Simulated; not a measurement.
# SrGeO3, PBE: a self-consistent calculation at fixed positions

Program: an electronic-structure code (development build), plane waves with its own PAW datasets. The cell matches entry 1551298 of the Crystallography Open Database, at 0.998 times its volume per atom.

## Input

Lengths are in Å, energies in eV and positions fractional. Keys for the starting density, mixing and convergence are left out.

```yaml
crystal:
  lattice:
    - [3.793534, 0.0, 0.0]
    - [0.0, 3.793534, 0.0]
    - [0.0, 0.0, 3.793534]
  atoms:
    - { symbol: Sr, position: [0.0, 0.0, 0.0] }
    - { symbol: Ge, position: [0.5, 0.5, 0.5] }
    - { symbol: O, position: [0.0, 0.5, 0.5] }
    - { symbol: O, position: [0.5, 0.0, 0.5] }
    - { symbol: O, position: [0.5, 0.5, 0.0] }
kpoints:
  mp_grid: { grid: [5, 5, 5], shift: [0.5, 0.5, 0.5] }
magnetization:
  spin_polarized: false
scf:
  occupations: { method: fermi_dirac }
  lower_state_search: "off"
hamiltonian:
  pseudopotentials: { kind: paw }
  xc: pbe
basis:
  ecutwfc: 420
```

## Result

- Free energy: -9544.8328 eV per cell, -1908.9666 eV per atom (its zero depends on the PAW datasets)
- Energy extrapolated to zero smearing: -9544.8327 eV per cell
- Valence electrons: 42
- k-points at the start of the run: 10
- Spin: not polarised

Electrons near each atom are the smooth valence density's integral over a sphere (radii in Å: Sr 1.40, Ge 1.40, O 0.95). The spheres may overlap, only waves up to 11 Å⁻¹ are summed, and the values aren't ionic charges.

| Atom | Electrons |
|---|---|
| Sr 1 | 8.16 |
| Ge 2 | 14.44 |
| O 3 | 5.79 |
| O 4 | 5.79 |
| O 5 | 5.79 |

Long-wave Fourier components of the smooth valence density, as its integral over the cell times exp(-iG·r), in electrons:

| h k l | d, Å | Re | Im |
|---|---|---|---|
| 0 0 1 | 3.793 | -9.72 | 0.00 |
| 0 1 0 | 3.793 | -9.72 | 0.00 |
| 1 0 0 | 3.793 | -9.72 | 0.00 |
| 0 1 1 | 2.682 | 8.69 | 0.00 |
| 0 1 -1 | 2.682 | 8.69 | 0.00 |
| 1 0 1 | 2.682 | 8.69 | 0.00 |
| 1 0 -1 | 2.682 | 8.69 | 0.00 |
| 1 1 0 | 2.682 | 8.69 | 0.00 |
| 1 -1 0 | 2.682 | 8.69 | 0.00 |
| 1 1 1 | 2.190 | 5.32 | 0.00 |
| 1 1 -1 | 2.190 | 5.32 | 0.00 |
| 1 -1 1 | 2.190 | 5.32 | 0.00 |
| 1 -1 -1 | 2.190 | 5.32 | 0.00 |
| 0 0 2 | 1.897 | 17.5 | 0.00 |

This state isn't known to be the ground state.
